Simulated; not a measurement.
# Cu2F4, PBE +U with spin-orbit coupling: a self-consistent calculation at fixed positions

Program: an electronic-structure code (development build), plane waves with its own PAW datasets. The cell matches entry 9009094 of the Crystallography Open Database, at 1.020 times its volume per atom.

## Input

Lengths are in Å, energies in eV and positions fractional. Keys for the starting density, mixing and convergence are left out.

```yaml
crystal:
  lattice:
    - [4.62086506, 0.0, 0.0]
    - [0.0, 4.57052884, 0.0]
    - [-0.38821307, 0.0, 3.31970396]
  atoms:
    - { symbol: Cu, position: [0.0, 0.0, 0.0], spin: 1, spin_axis: [-0.11615, 0.0, 0.99323] }
    - { symbol: Cu, position: [0.5, 0.5, 0.5], spin: -1, spin_axis: [-0.11615, 0.0, 0.99323] }
    - { symbol: F, position: [0.3, 0.3, 0.044] }
    - { symbol: F, position: [0.2, 0.8, 0.456] }
    - { symbol: F, position: [0.7, 0.7, 0.956] }
    - { symbol: F, position: [0.8, 0.2, 0.544] }
kpoints:
  mp_grid: { grid: [4, 4, 5], shift: [0.5, 0.5, 0.5] }
magnetization:
  noncollinear: true
  spin_orbit: true
scf:
  occupations: { method: fermi_dirac }
hamiltonian:
  pseudopotentials: { kind: paw_fr }
  xc: pbe
  hubbard:
    projectors: all-electron-ortho-atomic
    sites: [{ species: Cu, l: d, u_eff: 1.71 }]
basis:
  ecutwfc: 420
```

## Result

- Free energy: -16481.9594 eV per cell, -2746.9932 eV per atom (its zero depends on the PAW datasets)
- Energy extrapolated to zero smearing: -16481.9585 eV per cell
- Valence electrons: 66
- k-points at the start of the run: 20
- Spin: spinor wavefunctions
- Total spin moment of the cell: about (0.0, 0.1, 0.0) μB

Electrons near each atom are the smooth valence density's integral over a sphere (radii in Å: Cu 1.40, F 0.96). The spheres may overlap, only waves up to 11 Å⁻¹ are summed, and the values aren't ionic charges. The spin moments are the program's own, under a smooth weight round each atom that overlaps its neighbours', so an atom can show some of a neighbour's spin and they needn't add up to the total.

| Atom | Electrons | Spin moment (x, y, z), μB |
|---|---|---|
| Cu 1 | 18.79 | 0.47, 0.04, 0.49 |
| Cu 2 | 18.79 | -0.47, 0.04, -0.49 |
| F 3 | 6.71 | 0.00, 0.01, 0.00 |
| F 4 | 6.71 | 0.00, 0.01, 0.00 |
| F 5 | 6.71 | 0.00, 0.01, 0.00 |
| F 6 | 6.71 | 0.00, 0.01, 0.00 |

Eigenvalues of the Hubbard occupation matrices (spin and orbital together):

- Cu 1 3d: 0.30 0.98 0.98 0.99 0.99 0.99 1.00 1.00 1.00 1.00
- Cu 2 3d: 0.30 0.98 0.98 0.99 0.99 0.99 1.00 1.00 1.00 1.00

Long-wave Fourier components of the smooth valence density, as its integral over the cell times exp(-iG·r), in electrons:

| h k l | d, Å | Re | Im |
|---|---|---|---|
| 1 1 0 | 3.239 | 31.7 | 0.00 |
| 1 -1 0 | 3.239 | 31.7 | 0.00 |
| 1 0 -1 | 2.852 | 27.3 | 0.00 |
| 0 1 1 | 2.686 | 21.2 | 0.00 |
| 0 1 -1 | 2.686 | 21.2 | 0.00 |
| 1 0 1 | 2.553 | 15.7 | 0.00 |
| 1 1 -1 | 2.419 | -18.0 | 0.00 |
| 1 -1 -1 | 2.419 | 18.0 | 0.00 |
| 2 0 0 | 2.295 | 10.4 | 0.00 |
| 0 2 0 | 2.285 | 10.4 | 0.00 |
| 1 1 1 | 2.229 | -14.0 | 0.00 |
| 1 -1 1 | 2.229 | 14.0 | 0.00 |
| 2 1 0 | 2.051 | 9.22 | 0.00 |
| 2 -1 0 | 2.051 | -9.22 | 0.00 |

This state isn't known to be the ground state.
